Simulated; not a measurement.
# Ni6MnO8, PBE: a self-consistent calculation at fixed positions

Program: an electronic-structure code (development build), plane waves with its own PAW datasets. The cell is strained, with displaced atoms. It was generated, and needn't be a real material.

## Input

Lengths are in Å, energies in eV and positions fractional. Keys for the starting density, mixing and convergence are left out.

```yaml
crystal:
  lattice:
    - [-0.011599, 4.137955, 4.084326]
    - [4.143188, -0.077853, 4.150579]
    - [4.110259, 4.171279, -0.044924]
  atoms:
    - { symbol: Ni, position: [0.506909, 0.017252, 0.015069] }
    - { symbol: Ni, position: [0.486799, 0.003395, 0.488352] }
    - { symbol: Ni, position: [0.003298, 0.520084, 0.491067] }
    - { symbol: Ni, position: [0.004031, 0.506734, 0.991387] }
    - { symbol: Ni, position: [0.50204, 0.512173, 0.981775] }
    - { symbol: Ni, position: [0.995712, 0.993889, 0.501244] }
    - { symbol: Mn, position: [0.011581, 0.995598, 0.023632] }
    - { symbol: O, position: [0.238866, 0.253598, 0.245669] }
    - { symbol: O, position: [0.750595, 0.766769, 0.750543] }
    - { symbol: O, position: [0.781998, 0.22297, 0.250407] }
    - { symbol: O, position: [0.227219, 0.776825, 0.234336] }
    - { symbol: O, position: [0.221133, 0.768343, 0.771326] }
    - { symbol: O, position: [0.774345, 0.235726, 0.763666] }
    - { symbol: O, position: [0.234334, 0.21717, 0.788629] }
    - { symbol: O, position: [0.773679, 0.777788, 0.208807] }
kpoints:
  mp_grid: { grid: [4, 4, 4], shift: [0.5, 0.0, 0.5] }
magnetization:
  spin_polarized: false
scf:
  occupations: { method: fermi_dirac }
  lower_state_search: "off"
hamiltonian:
  pseudopotentials: { kind: paw }
  xc: pbe
basis:
  ecutwfc: 420
```

## Result

- Free energy: -43466.1386 eV per cell, -2897.7426 eV per atom (its zero depends on the PAW datasets)
- Energy extrapolated to zero smearing: -43465.8498 eV per cell
- Valence electrons: 171
- k-points at the start of the run: 32
- Spin: not polarised

Electrons near each atom are the smooth valence density's integral over a sphere (radii in Å: Ni 1.38, Mn 1.40, O 0.95). The spheres may overlap, only waves up to 11 Å⁻¹ are summed, and the values aren't ionic charges.

| Atom | Electrons |
|---|---|
| Ni 1 | 18.00 |
| Ni 2 | 17.64 |
| Ni 3 | 17.64 |
| Ni 4 | 17.90 |
| Ni 5 | 17.60 |
| Ni 6 | 18.06 |
| Mn 7 | 16.21 |
| O 8 | 5.66 |
| O 9 | 5.64 |
| O 10 | 5.65 |
| O 11 | 5.71 |
| O 12 | 5.65 |
| O 13 | 5.61 |
| O 14 | 5.66 |
| O 15 | 5.68 |

Long-wave Fourier components of the smooth valence density, as its integral over the cell times exp(-iG·r), in electrons:

| h k l | d, Å | Re | Im |
|---|---|---|---|
| 0 1 0 | 4.865 | 18.1 | 2.74 |
| 0 0 1 | 4.814 | 16.8 | -2.60 |
| 1 0 0 | 4.764 | 17.9 | -1.65 |
| 1 1 1 | 4.746 | 13.7 | 1.81 |
| 1 0 1 | 4.192 | -18.5 | -1.57 |
| 1 1 0 | 4.139 | -17.5 | 3.85 |
| 0 1 1 | 4.132 | -18.5 | -6.75 |
| 0 1 -1 | 2.985 | -15.7 | 4.20 |
| 1 -1 0 | 2.959 | -15.8 | -3.75 |
| 1 2 1 | 2.932 | -15.3 | 4.72 |
| 1 1 2 | 2.928 | -16.1 | 2.05 |
| 1 0 -1 | 2.917 | -15.6 | 1.27 |
| 2 1 1 | 2.907 | -16.9 | -11.5 |
| 1 -1 1 | 2.549 | 10.2 | 3.45 |

This state isn't known to be the ground state.
